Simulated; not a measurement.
# CZn, a composed functional: a self-consistent calculation at fixed positions

Program: an electronic-structure code (development build), plane waves with its own PAW datasets. The cell is a known structure type with other elements put in, at an estimated volume. It was generated, and needn't be a real material.

## Input

Lengths are in Å, energies in eV and positions fractional. Keys for the starting density, mixing and convergence are left out.

```yaml
crystal:
  lattice:
    - [2.823424, 0.0, 0.0]
    - [0.0, 2.823424, 0.0]
    - [0.0, 0.0, 2.823424]
  atoms:
    - { symbol: C, position: [0.0, 0.0, 0.0] }
    - { symbol: Zn, position: [0.5, 0.5, 0.5] }
kpoints:
  mp_grid: { grid: [4, 4, 4], shift: [0, 0, 0] }
magnetization:
  spin_polarized: false
scf:
  occupations: { method: fermi_dirac }
hamiltonian:
  pseudopotentials: { kind: paw }
  xc:
    exchange: pbe
    correlation: pbe
    exx: [{ coeff: 0.238, omega: 0.813 }, { coeff: 0.037 }]
basis:
  ecutwfc: 420
```

## Result

The hybrid ran on the mesh above. Its free energy and density were then corrected to a 6×6×6 mesh, by adding the change that a PBE run showed between the two meshes.

- Free energy: -3565.7509 eV per cell, -1782.8754 eV per atom (its zero depends on the PAW datasets)
- Valence electrons: 16
- k-points at the start of the run: 10
- Spin: not polarised

Electrons near each atom are the smooth valence density's integral over a sphere (radii in Å: C 1.06, Zn 1.40). The spheres may overlap, only waves up to 11 Å⁻¹ are summed, and the values aren't ionic charges.

| Atom | Electrons |
|---|---|
| C 1 | 3.30 |
| Zn 2 | 11.19 |

Long-wave Fourier components of the smooth valence density, as its integral over the cell times exp(-iG·r), in electrons:

| h k l | d, Å | Re | Im |
|---|---|---|---|
| 0 0 1 | 2.823 | -6.02 | 0.00 |
| 0 1 0 | 2.823 | -6.02 | 0.00 |
| 1 0 0 | 2.823 | -6.02 | 0.00 |
| 0 1 1 | 1.996 | 7.49 | 0.00 |
| 0 1 -1 | 1.996 | 7.49 | 0.00 |
| 1 0 1 | 1.996 | 7.49 | 0.00 |
| 1 0 -1 | 1.996 | 7.49 | 0.00 |
| 1 1 0 | 1.996 | 7.49 | 0.00 |
| 1 -1 0 | 1.996 | 7.49 | 0.00 |
| 1 1 1 | 1.630 | -4.84 | 0.00 |
| 1 1 -1 | 1.630 | -4.84 | 0.00 |
| 1 -1 1 | 1.630 | -4.84 | 0.00 |
| 1 -1 -1 | 1.630 | -4.84 | 0.00 |
| 0 0 2 | 1.412 | 4.89 | 0.00 |

This state isn't known to be the ground state.
